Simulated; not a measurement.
# Ni2TbP2, a composed functional: a self-consistent calculation at fixed positions

Program: an electronic-structure code (development build), plane waves with its own PAW datasets. The cell matches entry 1539029 of the Crystallography Open Database, at 1.034 times its volume per atom.

## Input

Lengths are in Å, energies in eV and positions fractional. Keys for the starting density, mixing and convergence are left out.

```yaml
crystal:
  lattice:
    - [0.0, 3.913325, 0.0]
    - [3.913325, 0.0, 0.0]
    - [1.956663, 1.956663, -4.733755]
  atoms:
    - { symbol: Ni, position: [0.75, 0.25, 0.5] }
    - { symbol: Ni, position: [0.25, 0.75, 0.5] }
    - { symbol: Tb, position: [0.0, 0.0, 0.0] }
    - { symbol: P, position: [0.376, 0.376, 0.248] }
    - { symbol: P, position: [0.624, 0.624, 0.752] }
kpoints:
  mp_grid: { grid: [5, 5, 4], shift: [0.5, 0.5, 0.0] }
magnetization:
  spin_polarized: false
scf:
  occupations: { method: gaussian, width: 0.0541 }
  lower_state_search: "off"
hamiltonian:
  pseudopotentials: { kind: paw }
  xc: { exchange: b88, correlation: lyp }
basis:
  ecutwfc: 420
```

## Result

- Free energy: -23180.5077 eV per cell, -4636.1015 eV per atom (its zero depends on the PAW datasets)
- Energy extrapolated to zero smearing: -23180.5000 eV per cell
- Valence electrons: 65
- k-points at the start of the run: 33
- Spin: not polarised

Electrons near each atom are the smooth valence density's integral over a sphere (radii in Å: Ni 1.38, Tb 1.40, P 1.39). The spheres may overlap, only waves up to 11 Å⁻¹ are summed, and the values aren't ionic charges.

| Atom | Electrons |
|---|---|
| Ni 1 | 18.11 |
| Ni 2 | 18.11 |
| Tb 3 | 16.99 |
| P 4 | 4.98 |
| P 5 | 4.98 |

Long-wave Fourier components of the smooth valence density, as its integral over the cell times exp(-iG·r), in electrons:

| h k l | d, Å | Re | Im |
|---|---|---|---|
| 0 0 1 | 4.734 | -16.7 | 0.00 |
| 0 1 0 | 3.617 | 9.70 | 0.00 |
| 0 1 1 | 3.617 | 9.70 | 0.00 |
| 1 0 0 | 3.617 | 9.70 | 0.00 |
| 1 0 1 | 3.617 | 9.70 | 0.00 |
| 1 -1 0 | 2.767 | -12.4 | 0.00 |
| 1 1 1 | 2.767 | -12.4 | 0.00 |
| 0 1 2 | 2.457 | 11.2 | 0.00 |
| 0 1 -1 | 2.457 | 11.2 | 0.00 |
| 1 0 2 | 2.457 | 11.2 | 0.00 |
| 1 0 -1 | 2.457 | 11.2 | 0.00 |
| 1 1 0 | 2.389 | 33.5 | 0.00 |
| 1 1 2 | 2.389 | 33.5 | 0.00 |
| 1 -1 1 | 2.389 | 33.5 | 0.00 |

A later search on this cell and these settings reached a state 27 meV per atom lower, so the state above isn't the ground state.
